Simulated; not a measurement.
# La4C6Li2H2, a composed functional: a self-consistent calculation at fixed positions

Program: an electronic-structure code (development build), plane waves with its own PAW datasets. The cell is a known structure type with other elements put in, at an estimated volume. It was generated, and needn't be a real material.

## Input

Lengths are in Å, energies in eV and positions fractional. Keys for the starting density, mixing and convergence are left out.

```yaml
crystal:
  lattice:
    - [7.134026, 0.0, 0.0]
    - [0.0, 7.134026, 0.0]
    - [0.0, 0.0, 3.922481]
  atoms:
    - { symbol: La, position: [0.18142, 0.68142, 0.5] }
    - { symbol: La, position: [0.31858, 0.18142, 0.5] }
    - { symbol: La, position: [0.81858, 0.31858, 0.5] }
    - { symbol: La, position: [0.68142, 0.81858, 0.5] }
    - { symbol: C, position: [0.63735, 0.13735, 0.0] }
    - { symbol: C, position: [0.86265, 0.63735, 0.0] }
    - { symbol: C, position: [0.36265, 0.86265, 0.0] }
    - { symbol: C, position: [0.13735, 0.36265, 0.0] }
    - { symbol: C, position: [0.0, 0.5, 0.0] }
    - { symbol: C, position: [0.5, 0.0, 0.0] }
    - { symbol: Li, position: [0.0, 0.0, 0.0] }
    - { symbol: Li, position: [0.5, 0.5, 0.0] }
    - { symbol: H, position: [0.0, 0.0, 0.5] }
    - { symbol: H, position: [0.5, 0.5, 0.5] }
kpoints:
  mp_grid: { grid: [3, 3, 5], shift: [0.5, 0.5, 0.0] }
magnetization:
  spin_polarized: false
scf:
  occupations: { method: fermi_dirac }
  lower_state_search: "off"
hamiltonian:
  pseudopotentials: { kind: paw }
  xc: { exchange: slater, correlation: lyp }
basis:
  ecutwfc: 420
```

## Result

- Free energy: -25882.5892 eV per cell, -1848.7564 eV per atom (its zero depends on the PAW datasets)
- Energy extrapolated to zero smearing: -25882.4666 eV per cell
- Valence electrons: 76
- k-points at the start of the run: 9
- Spin: not polarised

Electrons near each atom are the smooth valence density's integral over a sphere (radii in Å: La 1.40, C 1.06, Li 1.40, H 0.66). The spheres may overlap, only waves up to 11 Å⁻¹ are summed, and the values aren't ionic charges.

| Atom | Electrons |
|---|---|
| La 1 | 8.30 |
| La 2 | 8.30 |
| La 3 | 8.30 |
| La 4 | 8.30 |
| C 5 | 3.95 |
| C 6 | 3.95 |
| C 7 | 3.95 |
| C 8 | 3.95 |
| C 9 | 4.52 |
| C 10 | 4.52 |
| Li 11 | 2.80 |
| Li 12 | 2.80 |
| H 13 | 0.61 |
| H 14 | 0.61 |

Long-wave Fourier components of the smooth valence density, as its integral over the cell times exp(-iG·r), in electrons:

| h k l | d, Å | Re | Im |
|---|---|---|---|
| 1 1 0 | 5.045 | -10.8 | 0.00 |
| 1 -1 0 | 5.045 | -10.8 | 0.00 |
| 0 0 1 | 3.922 | -3.08 | 0.00 |
| 0 2 0 | 3.567 | -4.43 | 0.00 |
| 2 0 0 | 3.567 | -4.43 | 0.00 |
| 1 2 0 | 3.190 | -4.60 | 0.00 |
| 1 -2 0 | 3.190 | 4.60 | 0.00 |
| 2 1 0 | 3.190 | 4.60 | 0.00 |
| 2 -1 0 | 3.190 | -4.60 | 0.00 |
| 1 1 1 | 3.096 | -3.45 | 0.00 |
| 1 1 -1 | 3.096 | -3.45 | 0.00 |
| 1 -1 1 | 3.096 | -3.45 | 0.00 |
| 1 -1 -1 | 3.096 | -3.45 | 0.00 |
| 0 2 1 | 2.639 | 12.9 | 0.00 |

This state isn't known to be the ground state.
